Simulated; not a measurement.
# I2CH2, a composed functional: a self-consistent calculation at fixed positions

Program: an electronic-structure code (development build), plane waves with its own PAW datasets. The cell is strained, with displaced atoms. It was generated, and needn't be a real material.

## Input

Lengths are in Å, energies in eV and positions fractional. Keys for the starting density, mixing and convergence are left out.

```yaml
crystal:
  lattice:
    - [-3.631482, -0.054804, 2.523851]
    - [3.458158, 0.042896, 2.255923]
    - [-6.9e-05, 6.515332, 2.373571]
  atoms:
    - { symbol: I, position: [0.111703, 0.095172, 0.271759] }
    - { symbol: I, position: [0.372938, 0.383278, 0.73413] }
    - { symbol: C, position: [0.008473, 0.026051, 0.011779] }
    - { symbol: H, position: [0.758841, 0.946684, 0.027436] }
    - { symbol: H, position: [0.992982, 0.74405, 0.987038] }
kpoints:
  mp_grid: { grid: [3, 3, 2], shift: [0, 0, 0] }
magnetization:
  spin_polarized: false
scf:
  occupations: { method: fermi_dirac, width: 0.0808 }
hamiltonian:
  pseudopotentials: { kind: paw }
  xc: { exchange: pbe, correlation: pbe, exx: { coeff: 0.22 } }
basis:
  ecutwfc: 420
```

## Result

The hybrid ran on the mesh above. Its free energy and density were then corrected to a 5×5×3 mesh, by adding the change that a PBE run showed between the two meshes.

- Free energy: -15314.0271 eV per cell, -3062.8054 eV per atom (its zero depends on the PAW datasets)
- Valence electrons: 40
- k-points at the start of the run: 10
- Spin: not polarised

Electrons near each atom are the smooth valence density's integral over a sphere (radii in Å: I 1.40, C 1.06, H 0.66). The spheres may overlap, only waves up to 11 Å⁻¹ are summed, and the values aren't ionic charges.

| Atom | Electrons |
|---|---|
| I 1 | 15.25 |
| I 2 | 15.14 |
| C 3 | 4.33 |
| H 4 | 0.99 |
| H 5 | 0.77 |

Long-wave Fourier components of the smooth valence density, as its integral over the cell times exp(-iG·r), in electrons:

| h k l | d, Å | Re | Im |
|---|---|---|---|
| 0 0 1 | 6.519 | 1.73 | -0.27 |
| 1 0 0 | 3.930 | 4.45 | -16.0 |
| 1 0 1 | 3.888 | 4.18 | -15.2 |
| 0 1 1 | 3.683 | 4.12 | -16.4 |
| 0 1 0 | 3.659 | 4.34 | -13.9 |
| 1 -1 0 | 3.537 | 25.6 | -0.19 |
| 0 0 2 | 3.260 | -17.4 | 0.30 |
| 1 -1 -1 | 3.144 | 1.91 | 0.41 |
| 1 -1 1 | 3.074 | -1.24 | 0.11 |
| 1 0 -1 | 3.009 | 1.75 | 17.1 |
| 1 0 2 | 2.954 | 2.87 | 16.9 |
| 0 1 2 | 2.889 | 2.14 | 15.3 |
| 0 1 -1 | 2.855 | 1.33 | 17.2 |
| 1 -1 -2 | 2.430 | -14.5 | 0.20 |

This state isn't known to be the ground state.
